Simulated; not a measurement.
# ZnCa2Co2, LDA: a self-consistent calculation at fixed positions

Program: an electronic-structure code (development build), plane waves with its own PAW datasets. The cell is a known structure type with other elements put in, then strained and with its atoms displaced. It was generated, and needn't be a real material.

## Input

Lengths are in Å, energies in eV and positions fractional. Keys for the starting density, mixing and convergence are left out.

```yaml
crystal:
  lattice:
    - [0.009216, 3.71795, -0.001862]
    - [3.739122, 0.009216, 0.008725]
    - [1.858759, 1.866871, -6.544569]
  atoms:
    - { symbol: Zn, position: [0.004934, 0.996194, 0.002839] }
    - { symbol: Ca, position: [0.341551, 0.346399, 0.325396] }
    - { symbol: Ca, position: [0.663424, 0.654997, 0.668872] }
    - { symbol: Co, position: [0.143019, 0.155633, 0.706219], spin: 3, spin_axis: [-0.82603, -0.41684, 0.37936] }
    - { symbol: Co, position: [0.851831, 0.860006, 0.288368], spin: 3, spin_axis: [-0.4511, -0.79259, 0.41025] }
kpoints:
  mp_grid: { grid: [5, 5, 3], shift: [0.5, 0.0, 0.5] }
magnetization:
  noncollinear: true
  spin_orbit: false
scf:
  occupations: { method: fermi_dirac }
hamiltonian:
  pseudopotentials: { kind: paw }
  xc: lda
basis:
  ecutwfc: 420
```

## Result

- Free energy: -16911.6102 eV per cell, -3382.3220 eV per atom (its zero depends on the PAW datasets)
- Energy extrapolated to zero smearing: -16911.5157 eV per cell
- Valence electrons: 66
- k-points at the start of the run: 38
- Spin: spinor wavefunctions, with every site's spin moment under 0.01 μB

Electrons near each atom are the smooth valence density's integral over a sphere (radii in Å: Zn 1.40, Ca 1.40, Co 1.39). The spheres may overlap, only waves up to 11 Å⁻¹ are summed, and the values aren't ionic charges.

| Atom | Electrons |
|---|---|
| Zn 1 | 12.56 |
| Ca 2 | 8.81 |
| Ca 3 | 8.80 |
| Co 4 | 17.10 |
| Co 5 | 17.24 |

Long-wave Fourier components of the smooth valence density, as its integral over the cell times exp(-iG·r), in electrons:

| h k l | d, Å | Re | Im |
|---|---|---|---|
| 0 0 1 | 6.548 | -5.26 | -0.48 |
| 0 1 0 | 3.600 | 18.4 | -0.55 |
| 0 1 1 | 3.591 | 20.4 | -0.58 |
| 1 0 1 | 3.578 | 19.6 | 0.09 |
| 1 0 0 | 3.576 | 19.2 | 0.09 |
| 0 0 2 | 3.274 | -21.0 | -1.35 |
| 0 1 -1 | 2.846 | -3.87 | 1.61 |
| 0 1 2 | 2.833 | -3.58 | 0.57 |
| 1 0 2 | 2.832 | -3.72 | -1.46 |
| 1 0 -1 | 2.829 | -3.77 | -0.43 |
| 1 1 1 | 2.643 | 41.3 | -0.59 |
| 1 -1 0 | 2.630 | 41.1 | 0.99 |
| 1 1 0 | 2.453 | -2.32 | 0.23 |
| 1 1 2 | 2.449 | -2.99 | -0.41 |

This state isn't known to be the ground state.
